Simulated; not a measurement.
# K2AlF5, PBE: a self-consistent calculation at fixed positions

Program: an electronic-structure code (development build), plane waves with its own PAW datasets. The cell is strained, with displaced atoms. It was generated, and needn't be a real material.

## Input

Lengths are in Å, energies in eV and positions fractional. Keys for the starting density, mixing and convergence are left out.

```yaml
crystal:
  lattice:
    - [6.149794, 0.107, -0.092035]
    - [0.107, 6.016319, -0.057441]
    - [-0.057072, -0.03562, 3.811118]
  atoms:
    - { symbol: K, position: [0.01553, 0.500052, 0.540079] }
    - { symbol: K, position: [0.514925, 0.004524, 0.478795] }
    - { symbol: Al, position: [0.008851, 0.983406, 0.946465] }
    - { symbol: F, position: [0.009177, 0.006867, 0.475197] }
    - { symbol: F, position: [0.218825, 0.236303, 0.029593] }
    - { symbol: F, position: [0.788372, 0.239643, 0.011935] }
    - { symbol: F, position: [0.806648, 0.774071, 0.969708] }
    - { symbol: F, position: [0.201526, 0.784085, 0.011545] }
kpoints:
  mp_grid: { grid: [3, 3, 5], shift: [0.5, 0.5, 0.0] }
magnetization:
  spin_polarized: false
scf:
  occupations: { method: fermi_dirac, width: 0.041 }
  lower_state_search: "off"
hamiltonian:
  pseudopotentials: { kind: paw }
  xc: pbe
basis:
  ecutwfc: 420
```

## Result

- Free energy: -7666.0456 eV per cell, -958.2557 eV per atom (its zero depends on the PAW datasets)
- Energy extrapolated to zero smearing: -7666.0456 eV per cell
- Valence electrons: 56
- k-points at the start of the run: 23
- Spin: not polarised

Electrons near each atom are the smooth valence density's integral over a sphere (radii in Å: K 1.40, Al 1.40, F 0.96). The spheres may overlap, only waves up to 11 Å⁻¹ are summed, and the values aren't ionic charges.

| Atom | Electrons |
|---|---|
| K 1 | 7.84 |
| K 2 | 7.80 |
| Al 3 | 4.07 |
| F 4 | 6.78 |
| F 5 | 6.69 |
| F 6 | 6.69 |
| F 7 | 6.75 |
| F 8 | 6.79 |

Long-wave Fourier components of the smooth valence density, as the integral over the cell of the density times exp(-iG·r), in electrons:

| h k l | d, Å | Re | Im |
|---|---|---|---|
| 1 0 0 | 6.145 | 15.8 | -0.67 |
| 0 1 0 | 6.013 | 11.8 | -0.62 |
| 1 1 0 | 4.374 | -4.72 | 1.65 |
| 1 -1 0 | 4.225 | -4.59 | -1.06 |
| 0 0 1 | 3.809 | 7.32 | -0.83 |
| 1 0 -1 | 3.281 | 3.01 | -1.17 |
| 0 1 -1 | 3.245 | -0.12 | 3.09 |
| 1 0 1 | 3.196 | -0.85 | 1.42 |
| 0 1 1 | 3.192 | -4.62 | -2.53 |
| 2 0 0 | 3.072 | -2.93 | -1.76 |
| 0 2 0 | 3.006 | -5.35 | 1.66 |
| 1 1 -1 | 2.923 | 6.55 | 2.17 |
| 1 -1 -1 | 2.840 | 4.88 | -1.76 |
| 1 1 1 | 2.825 | 4.36 | -1.81 |

This state isn't known to be the ground state.
